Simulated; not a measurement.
# Hg4Br4S4Cu4, a composed functional: a self-consistent calculation at fixed positions

Program: an electronic-structure code (development build), plane waves with its own PAW datasets. The cell is a slab in vacuum. It was generated, and needn't be a real material.

## Input

Lengths are in Å, energies in eV and positions fractional. Keys for the starting density, mixing and convergence are left out.

```yaml
crystal:
  lattice:
    - [10.082339, 0.0, 0.0]
    - [0.03912, -4.200622, 0.0]
    - [0.0, 0.0, 24.48736319]
  atoms:
    - { symbol: Hg, position: [0.231988, 0.502363, 0.35244867] }
    - { symbol: Hg, position: [0.742514, 0.507505, 0.5645025] }
    - { symbol: Br, position: [0.258391, 0.014681, 0.63591153] }
    - { symbol: Br, position: [0.754051, 0.031229, 0.65288219] }
    - { symbol: Hg, position: [0.507593, 0.524397, 0.46109744] }
    - { symbol: Hg, position: [0.995105, 0.50969, 0.45631126] }
    - { symbol: S, position: [0.486847, 0.47202, 0.36025393] }
    - { symbol: S, position: [0.519876, 0.523056, 0.55641245] }
    - { symbol: S, position: [0.988918, 0.524561, 0.55240205] }
    - { symbol: S, position: [0.009077, 0.505998, 0.36017612] }
    - { symbol: Br, position: [0.260402, 0.988771, 0.47080051] }
    - { symbol: Br, position: [0.750692, 0.021576, 0.44392058] }
    - { symbol: Cu, position: [0.582183, 0.013738, 0.34751699] }
    - { symbol: Cu, position: [0.425094, 0.001307, 0.56746867] }
    - { symbol: Cu, position: [0.084704, 0.02552, 0.56929412] }
    - { symbol: Cu, position: [0.920974, 0.004322, 0.34711782] }
kpoints:
  mp_grid: { grid: [2, 4, 1], shift: [0.0, 0.5, 0.0] }
magnetization:
  spin_polarized: false
scf:
  occupations: { method: cold, width: 0.2412 }
  lower_state_search: "off"
hamiltonian:
  pseudopotentials: { kind: paw }
  xc: { exchange: { pbe: 0.22, rpw86: 0.78 }, correlation: lyp }
efield:
  axis: 3
  dipole_correction: true
  amplitude: -0.228
basis:
  ecutwfc: 420
```

## Result

- Free energy: -96939.3581 eV per cell, -6058.7099 eV per atom (its zero depends on the PAW datasets)
- Energy extrapolated to zero smearing: -96939.4028 eV per cell
- Valence electrons: 208
- k-points at the start of the run: 4
- Spin: not polarised

Electrons near each atom are the smooth valence density's integral over a sphere (radii in Å: Hg 1.40, Br 1.40, S 1.32, Cu 1.40). The spheres may overlap, only waves up to 11 Å⁻¹ are summed, and the values aren't ionic charges.

| Atom | Electrons |
|---|---|
| Hg 1 | 18.61 |
| Hg 2 | 18.64 |
| Br 3 | 6.06 |
| Br 4 | 5.95 |
| Hg 5 | 18.59 |
| Hg 6 | 18.64 |
| S 7 | 5.37 |
| S 8 | 5.58 |
| S 9 | 5.40 |
| S 10 | 5.58 |
| Br 11 | 6.02 |
| Br 12 | 6.00 |
| Cu 13 | 18.33 |
| Cu 14 | 18.50 |
| Cu 15 | 18.41 |
| Cu 16 | 18.32 |

Long-wave Fourier components of the smooth valence density, as its integral over the cell times exp(-iG·r), in electrons:

| h k l | d, Å | Re | Im |
|---|---|---|---|
| 0 0 1 | 24.487 | -165 | -31.1 |
| 0 0 2 | 12.244 | 67.8 | 28.3 |
| 1 0 0 | 10.082 | 0.32 | 2.19 |
| 1 0 1 | 9.323 | 0.13 | -4.37 |
| 1 0 -1 | 9.323 | 1.12 | 1.54 |
| 0 0 3 | 8.162 | 16.3 | 10.4 |
| 1 0 2 | 7.783 | -2.81 | 4.28 |
| 1 0 -2 | 7.783 | -2.45 | -3.87 |
| 1 0 3 | 6.344 | 5.49 | -3.46 |
| 1 0 -3 | 6.344 | 2.43 | 2.57 |
| 0 0 4 | 6.122 | -41.9 | -52.5 |
| 1 0 4 | 5.233 | -5.57 | 3.29 |
| 1 0 -4 | 5.233 | -1.52 | 1.19 |
| 2 0 0 | 5.041 | 33.7 | -6.04 |

This state isn't known to be the ground state.
